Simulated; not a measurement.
# HgAs2O6, r2SCAN: a self-consistent calculation at fixed positions

Program: an electronic-structure code (development build), plane waves with its own PAW datasets. The cell is a slab in vacuum. It was generated, and needn't be a real material.

## Input

Lengths are in Å, energies in eV and positions fractional. Keys for the starting density, mixing and convergence are left out.

```yaml
crystal:
  lattice:
    - [6.903946, 0.0, 0.0]
    - [-1.991115, 6.600542, 0.0]
    - [0.0, 0.0, 18.3040067]
  atoms:
    - { symbol: Hg, position: [0.91856, 0.121608, 0.49147719] }
    - { symbol: As, position: [0.033436, 0.643673, 0.53461127] }
    - { symbol: As, position: [0.327023, 0.977609, 0.5356208] }
    - { symbol: O, position: [0.256838, 0.153783, 0.49510512] }
    - { symbol: O, position: [0.820778, 0.798061, 0.48910475] }
    - { symbol: O, position: [0.514727, 0.445683, 0.47989841] }
    - { symbol: O, position: [0.899488, 0.405993, 0.47378094] }
    - { symbol: O, position: [0.527498, 0.081495, 0.4643792] }
    - { symbol: O, position: [0.204891, 0.753947, 0.48661591] }
kpoints:
  mp_grid: { grid: [3, 3, 1], shift: [0.0, 0.5, 0.0] }
magnetization:
  spin_polarized: false
scf:
  occupations: { method: fermi_dirac }
  lower_state_search: "off"
hamiltonian:
  pseudopotentials: { kind: paw }
  xc: r2scan
efield:
  axis: 3
  dipole_correction: true
basis:
  ecutwfc: 500
```

## Result

- Free energy: -26947.9425 eV per cell, -2994.2158 eV per atom (its zero depends on the PAW datasets)
- Energy extrapolated to zero smearing: -26947.7842 eV per cell
- Valence electrons: 86
- k-points at the start of the run: 5
- Spin: not polarised

Electrons near each atom are the smooth valence density's integral over a sphere (radii in Å: Hg 1.40, As 1.40, O 0.95). The spheres may overlap, only waves up to 11 Å⁻¹ are summed, and the values aren't ionic charges.

| Atom | Electrons |
|---|---|
| Hg 1 | 18.53 |
| As 2 | 15.53 |
| As 3 | 15.65 |
| O 4 | 5.74 |
| O 5 | 5.41 |
| O 6 | 5.07 |
| O 7 | 5.53 |
| O 8 | 5.40 |
| O 9 | 6.16 |

Long-wave Fourier components of the smooth valence density, as its integral over the cell times exp(-iG·r), in electrons:

| h k l | d, Å | Re | Im |
|---|---|---|---|
| 0 0 1 | 18.304 | -83.9 | 1.11 |
| 0 0 2 | 9.152 | 77.9 | -1.87 |
| 1 0 0 | 6.610 | 19.3 | -6.94 |
| 0 1 0 | 6.601 | 17.6 | -1.23 |
| 1 0 1 | 6.217 | -14.9 | 8.13 |
| 1 0 -1 | 6.217 | -23.2 | 5.04 |
| 0 1 1 | 6.209 | -21.2 | 2.03 |
| 0 1 -1 | 6.209 | -13.2 | 0.78 |
| 0 0 3 | 6.101 | -68.9 | 2.08 |
| 1 -1 0 | 5.538 | -13.6 | -12.7 |
| 1 0 2 | 5.358 | 10.3 | -8.45 |
| 1 0 -2 | 5.358 | 26.1 | -2.71 |
| 0 1 2 | 5.354 | 23.6 | -3.05 |
| 0 1 -2 | 5.354 | 8.61 | -0.72 |

This state isn't known to be the ground state.
